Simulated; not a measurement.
# Rh2Nb6, PBE: a self-consistent calculation at fixed positions

Program: an electronic-structure code (development build), plane waves with its own PAW datasets. The cell is a known structure type with other elements put in, at an estimated volume. It was generated, and needn't be a real material.

## Input

Lengths are in Å, energies in eV and positions fractional. Keys for the starting density, mixing and convergence are left out.

```yaml
crystal:
  lattice:
    - [5.004658, 0.0, 0.0]
    - [0.0, 5.004658, 0.0]
    - [0.0, 0.0, 5.004658]
  atoms:
    - { symbol: Rh, position: [0.0, 0.0, 0.0] }
    - { symbol: Rh, position: [0.5, 0.5, 0.5] }
    - { symbol: Nb, position: [0.25, 0.0, 0.5] }
    - { symbol: Nb, position: [0.5, 0.75, 0.0] }
    - { symbol: Nb, position: [0.75, 0.0, 0.5] }
    - { symbol: Nb, position: [0.5, 0.25, 0.0] }
    - { symbol: Nb, position: [0.0, 0.5, 0.75] }
    - { symbol: Nb, position: [0.0, 0.5, 0.25] }
kpoints:
  mp_grid: { grid: [4, 4, 4], shift: [0.5, 0.5, 0.5] }
magnetization:
  spin_polarized: false
scf:
  occupations: { method: gaussian, width: 0.1387 }
  lower_state_search: "off"
hamiltonian:
  pseudopotentials: { kind: paw }
  xc: pbe
basis:
  ecutwfc: 420
```

## Result

- Free energy: -40120.7303 eV per cell, -5015.0913 eV per atom (its zero depends on the PAW datasets)
- Energy extrapolated to zero smearing: -40120.6900 eV per cell
- Valence electrons: 112
- k-points at the start of the run: 4
- Spin: not polarised

Electrons near each atom are the smooth valence density's integral over a sphere (radii in Å: Rh 1.40, Nb 1.40). The spheres may overlap, only waves up to 11 Å⁻¹ are summed, and the values aren't ionic charges.

| Atom | Electrons |
|---|---|
| Rh 1 | 16.61 |
| Rh 2 | 16.61 |
| Nb 3 | 11.73 |
| Nb 4 | 11.73 |
| Nb 5 | 11.73 |
| Nb 6 | 11.73 |
| Nb 7 | 11.73 |
| Nb 8 | 11.73 |

Long-wave Fourier components of the smooth valence density, as its integral over the cell times exp(-iG·r), in electrons:

| h k l | d, Å | Re | Im |
|---|---|---|---|
| 0 1 1 | 3.539 | 8.07 | 0.00 |
| 0 1 -1 | 3.539 | 8.07 | 0.00 |
| 1 0 1 | 3.539 | 8.07 | 0.00 |
| 1 0 -1 | 3.539 | 8.07 | 0.00 |
| 1 1 0 | 3.539 | 8.07 | 0.00 |
| 1 -1 0 | 3.539 | 8.07 | 0.00 |
| 0 0 2 | 2.502 | 29.0 | 0.00 |
| 0 2 0 | 2.502 | 29.0 | 0.00 |
| 2 0 0 | 2.502 | 29.0 | 0.00 |
| 0 1 2 | 2.238 | 18.1 | 0.00 |
| 0 1 -2 | 2.238 | 18.1 | 0.00 |
| 0 2 1 | 2.238 | -18.1 | 0.00 |
| 0 2 -1 | 2.238 | -18.1 | 0.00 |
| 1 0 2 | 2.238 | -18.1 | 0.00 |

This state isn't known to be the ground state.
